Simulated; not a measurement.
# Au4Ga4O4, a composed functional: a self-consistent calculation at fixed positions

Program: an electronic-structure code (development build), plane waves with its own PAW datasets. The cell is a known structure type with other elements put in, at an estimated volume. It was generated, and needn't be a real material.

## Input

Lengths are in Å, energies in eV and positions fractional. Keys for the starting density, mixing and convergence are left out.

```yaml
crystal:
  lattice:
    - [0.0, 0.0, 5.191226]
    - [4.27102, -4.27102, 2.595613]
    - [4.27102, 4.27102, -2.595613]
  atoms:
    - { symbol: Au, position: [0.1464, 0.0, 0.2928] }
    - { symbol: Au, position: [0.1464, 0.7072, 0.0] }
    - { symbol: Au, position: [0.8536, 0.0, 0.7072] }
    - { symbol: Au, position: [0.8536, 0.2928, 0.0] }
    - { symbol: Ga, position: [0.5, 0.7007, 0.7007] }
    - { symbol: Ga, position: [0.2007, 0.2993, 0.7007] }
    - { symbol: Ga, position: [0.5, 0.2993, 0.2993] }
    - { symbol: Ga, position: [0.7993, 0.7007, 0.2993] }
    - { symbol: O, position: [0.0, 0.292, 0.292] }
    - { symbol: O, position: [0.292, 0.708, 0.292] }
    - { symbol: O, position: [0.0, 0.708, 0.708] }
    - { symbol: O, position: [0.708, 0.292, 0.708] }
kpoints:
  mp_grid: { grid: [4, 3, 3], shift: [0.5, 0.5, 0.5] }
magnetization:
  spin_polarized: false
scf:
  occupations: { method: fermi_dirac }
  lower_state_search: "off"
hamiltonian:
  pseudopotentials: { kind: paw }
  xc: { exchange: r2scan, correlation: pbesol }
basis:
  ecutwfc: 500
```

## Result

- Free energy: -70152.0511 eV per cell, -5846.0043 eV per atom (its zero depends on the PAW datasets)
- Energy extrapolated to zero smearing: -70152.0439 eV per cell
- Valence electrons: 152
- k-points at the start of the run: 12
- Spin: not polarised

Electrons near each atom are the smooth valence density's integral over a sphere (radii in Å: Au 1.40, Ga 1.40, O 0.95). The spheres may overlap, only waves up to 11 Å⁻¹ are summed, and the values aren't ionic charges.

| Atom | Electrons |
|---|---|
| Au 1 | 19.20 |
| Au 2 | 19.20 |
| Au 3 | 19.20 |
| Au 4 | 19.20 |
| Ga 5 | 11.63 |
| Ga 6 | 11.63 |
| Ga 7 | 11.63 |
| Ga 8 | 11.63 |
| O 9 | 6.11 |
| O 10 | 6.11 |
| O 11 | 6.11 |
| O 12 | 6.11 |

Long-wave Fourier components of the smooth valence density, as its integral over the cell times exp(-iG·r), in electrons:

| h k l | d, Å | Re | Im |
|---|---|---|---|
| 0 0 1 | 6.040 | 4.56 | 0.00 |
| 0 1 0 | 6.040 | 4.56 | 0.00 |
| 1 0 0 | 4.436 | 29.1 | 0.00 |
| 1 0 -1 | 4.436 | 29.1 | 0.00 |
| 1 1 0 | 4.436 | 29.1 | 0.00 |
| 1 1 -1 | 4.436 | 29.1 | 0.00 |
| 0 1 1 | 4.271 | -10.5 | 0.00 |
| 0 1 -1 | 4.271 | -10.5 | 0.00 |
| 1 0 1 | 3.077 | 2.73 | 0.00 |
| 1 0 -2 | 3.077 | 2.73 | 0.00 |
| 1 1 1 | 3.077 | 2.73 | 0.00 |
| 1 2 0 | 3.077 | 2.73 | 0.00 |
| 1 -1 0 | 3.077 | 2.73 | 0.00 |
| 1 -1 -1 | 3.077 | 2.73 | 0.00 |

This state isn't known to be the ground state.
